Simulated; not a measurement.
# Na4Tl4, PBE: a self-consistent calculation at fixed positions

Program: an electronic-structure code (development build), plane waves with its own PAW datasets. The cell is strained, with displaced atoms. It was generated, and needn't be a real material.

## Input

Lengths are in Å, energies in eV and positions fractional. Keys for the starting density, mixing and convergence are left out.

```yaml
crystal:
  lattice:
    - [-3.712803, 0.013364, 3.760231]
    - [3.613556, -0.022023, 3.660983]
    - [-0.035387, 7.110865, -0.008659]
  atoms:
    - { symbol: Na, position: [0.973295, 0.199658, 0.110979] }
    - { symbol: Na, position: [0.46112, 0.742469, 0.562906] }
    - { symbol: Na, position: [0.051987, 0.693518, 0.866664] }
    - { symbol: Na, position: [0.562384, 0.230347, 0.410939] }
    - { symbol: Tl, position: [0.91, 0.695315, 0.37331] }
    - { symbol: Tl, position: [0.603239, 0.226998, 0.896237] }
    - { symbol: Tl, position: [0.038802, 0.269545, 0.642367] }
    - { symbol: Tl, position: [0.467984, 0.754807, 0.070958] }
kpoints:
  mp_grid: { grid: [4, 4, 3], shift: [0.0, 0.5, 0.5] }
magnetization:
  spin_polarized: false
scf:
  occupations: { method: fermi_dirac }
  lower_state_search: "off"
hamiltonian:
  pseudopotentials: { kind: paw }
  xc: pbe
basis:
  ecutwfc: 420
```

## Result

- Free energy: -51721.0329 eV per cell, -6465.1291 eV per atom (its zero depends on the PAW datasets)
- Energy extrapolated to zero smearing: -51720.9966 eV per cell
- Valence electrons: 88
- k-points at the start of the run: 24
- Spin: not polarised

Electrons near each atom are the smooth valence density's integral over a sphere (radii in Å: Na 1.40, Tl 1.40). The spheres may overlap, only waves up to 11 Å⁻¹ are summed, and the values aren't ionic charges.

| Atom | Electrons |
|---|---|
| Na 1 | 8.45 |
| Na 2 | 8.37 |
| Na 3 | 8.45 |
| Na 4 | 8.35 |
| Tl 5 | 11.36 |
| Tl 6 | 11.41 |
| Tl 7 | 11.38 |
| Tl 8 | 11.37 |

Long-wave Fourier components of the smooth valence density, as its integral over the cell times exp(-iG·r), in electrons:

| h k l | d, Å | Re | Im |
|---|---|---|---|
| 0 0 1 | 7.111 | 1.45 | 2.38 |
| 1 0 0 | 5.284 | 0.76 | 7.13 |
| 0 1 0 | 5.143 | -2.62 | -0.45 |
| 1 0 1 | 4.252 | 3.58 | 1.55 |
| 1 0 -1 | 4.230 | -8.15 | -2.97 |
| 0 1 -1 | 4.185 | -2.59 | 1.38 |
| 0 1 1 | 4.150 | 9.97 | -2.66 |
| 1 1 0 | 3.710 | 2.97 | -2.74 |
| 1 -1 0 | 3.662 | -13.4 | 4.73 |
| 0 0 2 | 3.555 | 13.9 | 3.11 |
| 1 1 -1 | 3.292 | 10.3 | -1.28 |
| 1 1 1 | 3.285 | 7.58 | 1.48 |
| 1 -1 1 | 3.269 | -7.79 | -2.19 |
| 1 -1 -1 | 3.243 | -3.45 | 8.86 |

This state isn't known to be the ground state.
